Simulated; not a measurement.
# Pd10In6, r2SCAN: a self-consistent calculation at fixed positions

Program: an electronic-structure code (development build), plane waves with its own PAW datasets. The cell matches entry 1539292 of the Crystallography Open Database, at 0.993 times its volume per atom.

## Input

Lengths are in Å, energies in eV and positions fractional. Keys for the starting density, mixing and convergence are left out.

```yaml
crystal:
  lattice:
    - [10.993774, 0.0, 0.0]
    - [0.0, 5.586673, 0.0]
    - [0.0, 0.0, 4.228912]
  atoms:
    - { symbol: Pd, position: [0.23, 0.09, 0.0] }
    - { symbol: Pd, position: [0.77, 0.91, 0.0] }
    - { symbol: Pd, position: [0.73, 0.41, 0.0] }
    - { symbol: Pd, position: [0.27, 0.59, 0.0] }
    - { symbol: In, position: [0.15, 0.34, 0.5] }
    - { symbol: In, position: [0.85, 0.66, 0.5] }
    - { symbol: In, position: [0.65, 0.16, 0.5] }
    - { symbol: In, position: [0.35, 0.84, 0.5] }
    - { symbol: Pd, position: [0.0, 0.5, 0.0] }
    - { symbol: Pd, position: [0.5, 0.0, 0.0] }
    - { symbol: Pd, position: [0.39, 0.32, 0.5] }
    - { symbol: Pd, position: [0.61, 0.68, 0.5] }
    - { symbol: Pd, position: [0.89, 0.18, 0.5] }
    - { symbol: Pd, position: [0.11, 0.82, 0.5] }
    - { symbol: In, position: [0.0, 0.0, 0.0] }
    - { symbol: In, position: [0.5, 0.5, 0.0] }
kpoints:
  mp_grid: { grid: [2, 3, 4], shift: [0.0, 0.5, 0.0] }
magnetization:
  spin_polarized: false
scf:
  occupations: { method: fermi_dirac }
  lower_state_search: "off"
hamiltonian:
  pseudopotentials: { kind: paw }
  xc: r2scan
basis:
  ecutwfc: 500
```

## Result

- Free energy: -103537.2966 eV per cell, -6471.0810 eV per atom (its zero depends on the PAW datasets)
- Energy extrapolated to zero smearing: -103537.2400 eV per cell
- Valence electrons: 258
- k-points at the start of the run: 12
- Spin: not polarised

Electrons near each atom are the smooth valence density's integral over a sphere (radii in Å: Pd 1.40, In 1.40). The spheres may overlap, only waves up to 11 Å⁻¹ are summed, and the values aren't ionic charges.

| Atom | Electrons |
|---|---|
| Pd 1 | 17.45 |
| Pd 2 | 17.45 |
| Pd 3 | 17.45 |
| Pd 4 | 17.45 |
| In 5 | 11.64 |
| In 6 | 11.64 |
| In 7 | 11.64 |
| In 8 | 11.64 |
| Pd 9 | 17.33 |
| Pd 10 | 17.33 |
| Pd 11 | 17.45 |
| Pd 12 | 17.45 |
| Pd 13 | 17.45 |
| Pd 14 | 17.45 |
| In 15 | 11.81 |
| In 16 | 11.81 |

Long-wave Fourier components of the smooth valence density, as its integral over the cell times exp(-iG·r), in electrons:

| h k l | d, Å | Re | Im |
|---|---|---|---|
| 2 0 0 | 5.497 | -9.46 | 0.00 |
| 1 1 0 | 4.981 | 3.66 | 0.00 |
| 1 -1 0 | 4.981 | 3.66 | 0.00 |
| 0 0 1 | 4.229 | 9.65 | 0.00 |
| 2 1 0 | 3.918 | 12.4 | 0.00 |
| 2 -1 0 | 3.918 | -12.4 | 0.00 |
| 2 0 1 | 3.352 | -6.47 | 0.00 |
| 2 0 -1 | 3.352 | -6.47 | 0.00 |
| 1 1 1 | 3.224 | -9.46 | 0.00 |
| 1 1 -1 | 3.224 | -9.46 | 0.00 |
| 1 -1 1 | 3.224 | -9.46 | 0.00 |
| 1 -1 -1 | 3.224 | -9.46 | 0.00 |
| 3 1 0 | 3.064 | -17.3 | 0.00 |
| 3 -1 0 | 3.064 | -17.3 | 0.00 |

This state isn't known to be the ground state.
